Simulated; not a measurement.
# Ga4Hf4, r2SCAN: a self-consistent calculation at fixed positions

Program: an electronic-structure code (development build), plane waves with its own PAW datasets. The cell is a known structure type with other elements put in, at an estimated volume. It was generated, and needn't be a real material.

## Input

Lengths are in Å, energies in eV and positions fractional. Keys for the starting density, mixing and convergence are left out.

```yaml
crystal:
  lattice:
    - [7.786668, 0.0, 0.0]
    - [0.0, 3.830425, 0.0]
    - [0.0, 0.0, 5.657467]
  atoms:
    - { symbol: Ga, position: [0.038, 0.25, 0.627] }
    - { symbol: Ga, position: [0.462, 0.75, 0.127] }
    - { symbol: Ga, position: [0.538, 0.25, 0.873] }
    - { symbol: Ga, position: [0.962, 0.75, 0.373] }
    - { symbol: Hf, position: [0.1791, 0.25, 0.1169] }
    - { symbol: Hf, position: [0.3209, 0.75, 0.6169] }
    - { symbol: Hf, position: [0.6791, 0.25, 0.3831] }
    - { symbol: Hf, position: [0.8209, 0.75, 0.8831] }
kpoints:
  mp_grid: { grid: [3, 5, 3], shift: [0.5, 0.0, 0.5] }
magnetization:
  spin_polarized: false
scf:
  occupations: { method: fermi_dirac }
  lower_state_search: "off"
hamiltonian:
  pseudopotentials: { kind: paw }
  xc: r2scan
basis:
  ecutwfc: 500
```

## Result

- Free energy: -78096.8948 eV per cell, -9762.1119 eV per atom (its zero depends on the PAW datasets)
- Energy extrapolated to zero smearing: -78096.8234 eV per cell
- Valence electrons: 156
- k-points at the start of the run: 12
- Spin: not polarised

Electrons near each atom are the smooth valence density's integral over a sphere (radii in Å: Ga 1.40, Hf 1.40). The spheres may overlap, only waves up to 11 Å⁻¹ are summed, and the values aren't ionic charges.

| Atom | Electrons |
|---|---|
| Ga 1 | 12.32 |
| Ga 2 | 12.32 |
| Ga 3 | 12.32 |
| Ga 4 | 12.32 |
| Hf 5 | 23.68 |
| Hf 6 | 23.68 |
| Hf 7 | 23.68 |
| Hf 8 | 23.68 |

Long-wave Fourier components of the smooth valence density, as its integral over the cell times exp(-iG·r), in electrons:

| h k l | d, Å | Re | Im |
|---|---|---|---|
| 1 0 1 | 4.577 | -2.28 | 0.00 |
| 1 0 -1 | 4.577 | -2.28 | 0.00 |
| 2 0 0 | 3.893 | -13.6 | 0.00 |
| 2 0 1 | 3.207 | -25.1 | 0.00 |
| 2 0 -1 | 3.207 | 25.1 | 0.00 |
| 0 1 1 | 3.172 | -21.0 | 0.00 |
| 0 1 -1 | 3.172 | 21.0 | 0.00 |
| 1 1 1 | 2.938 | -39.6 | 0.00 |
| 1 1 -1 | 2.938 | -39.6 | 0.00 |
| 1 -1 1 | 2.938 | 39.6 | 0.00 |
| 1 -1 -1 | 2.938 | 39.6 | 0.00 |
| 0 0 2 | 2.829 | 5.79 | 0.00 |
| 2 1 0 | 2.731 | -66.1 | 0.00 |
| 2 -1 0 | 2.731 | 66.1 | 0.00 |

This state isn't known to be the ground state.
